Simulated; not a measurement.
# Se4Cl4Tl6, PBE: a self-consistent calculation at fixed positions

Program: an electronic-structure code (development build), plane waves with its own PAW datasets. The cell is a known structure type with other elements put in, then strained and with its atoms displaced. It was generated, and needn't be a real material.

## Input

Lengths are in Å, energies in eV and positions fractional. Keys for the starting density, mixing and convergence are left out.

```yaml
crystal:
  lattice:
    - [-4.565651, 4.517047, 4.539139]
    - [4.486938, -4.546995, 4.490375]
    - [4.592375, 4.57372, -4.569088]
  atoms:
    - { symbol: Se, position: [0.554912, 0.557072, 0.554215] }
    - { symbol: Se, position: [0.505542, 0.994698, 0.96943] }
    - { symbol: Se, position: [0.961213, 0.501964, 0.024602] }
    - { symbol: Se, position: [0.972178, 0.942107, 0.491072] }
    - { symbol: Cl, position: [0.033525, 0.049856, 0.025667] }
    - { symbol: Cl, position: [0.483769, 0.995477, 0.450206] }
    - { symbol: Cl, position: [0.482331, 0.491859, 0.031927] }
    - { symbol: Cl, position: [0.012387, 0.478147, 0.505538] }
    - { symbol: Tl, position: [0.253719, 0.547352, 0.302101] }
    - { symbol: Tl, position: [0.740892, 0.948366, 0.194213] }
    - { symbol: Tl, position: [0.294923, 0.24595, 0.563477] }
    - { symbol: Tl, position: [0.174723, 0.751427, 0.950235] }
    - { symbol: Tl, position: [0.550596, 0.292458, 0.239128] }
    - { symbol: Tl, position: [0.947677, 0.207682, 0.742595] }
kpoints:
  mp_grid: { grid: [3, 3, 3], shift: [0.5, 0.0, 0.0] }
magnetization:
  spin_polarized: false
scf:
  occupations: { method: fermi_dirac }
  lower_state_search: "off"
hamiltonian:
  pseudopotentials: { kind: paw }
  xc: pbe
basis:
  ecutwfc: 420
```

## Result

- Free energy: -94858.3072 eV per cell, -6775.5934 eV per atom (its zero depends on the PAW datasets)
- Energy extrapolated to zero smearing: -94858.1441 eV per cell
- Valence electrons: 170
- k-points at the start of the run: 14
- Spin: not polarised

Electrons near each atom are the smooth valence density's integral over a sphere (radii in Å: Se 1.40, Cl 1.28, Tl 1.40). The spheres may overlap, only waves up to 11 Å⁻¹ are summed, and the values aren't ionic charges.

| Atom | Electrons |
|---|---|
| Se 1 | 15.05 |
| Se 2 | 15.34 |
| Se 3 | 15.22 |
| Se 4 | 15.18 |
| Cl 5 | 6.18 |
| Cl 6 | 6.19 |
| Cl 7 | 6.20 |
| Cl 8 | 6.18 |
| Tl 9 | 11.40 |
| Tl 10 | 11.46 |
| Tl 11 | 11.37 |
| Tl 12 | 11.43 |
| Tl 13 | 11.42 |
| Tl 14 | 11.40 |

Long-wave Fourier components of the smooth valence density, as its integral over the cell times exp(-iG·r), in electrons:

| h k l | d, Å | Re | Im |
|---|---|---|---|
| 1 0 -1 | 6.458 | -1.10 | -10.3 |
| 0 0 1 | 6.442 | 1.28 | -12.3 |
| 0 1 -1 | 6.427 | 0.17 | 5.74 |
| 1 -1 0 | 6.405 | -0.21 | 9.31 |
| 1 0 0 | 6.385 | 1.19 | -4.93 |
| 0 1 0 | 6.347 | -0.03 | -6.32 |
| 1 -1 1 | 4.545 | -46.0 | 1.15 |
| 1 -1 -1 | 4.539 | -45.6 | -6.07 |
| 1 1 -1 | 4.514 | -45.1 | -1.11 |
| 1 0 -2 | 3.737 | -6.62 | -12.5 |
| 0 1 -2 | 3.732 | 12.9 | 8.94 |
| 1 1 -2 | 3.727 | -6.99 | -14.4 |
| 2 -1 -1 | 3.714 | -9.89 | 9.21 |
| 2 0 -1 | 3.703 | 9.91 | -16.4 |

This state isn't known to be the ground state.
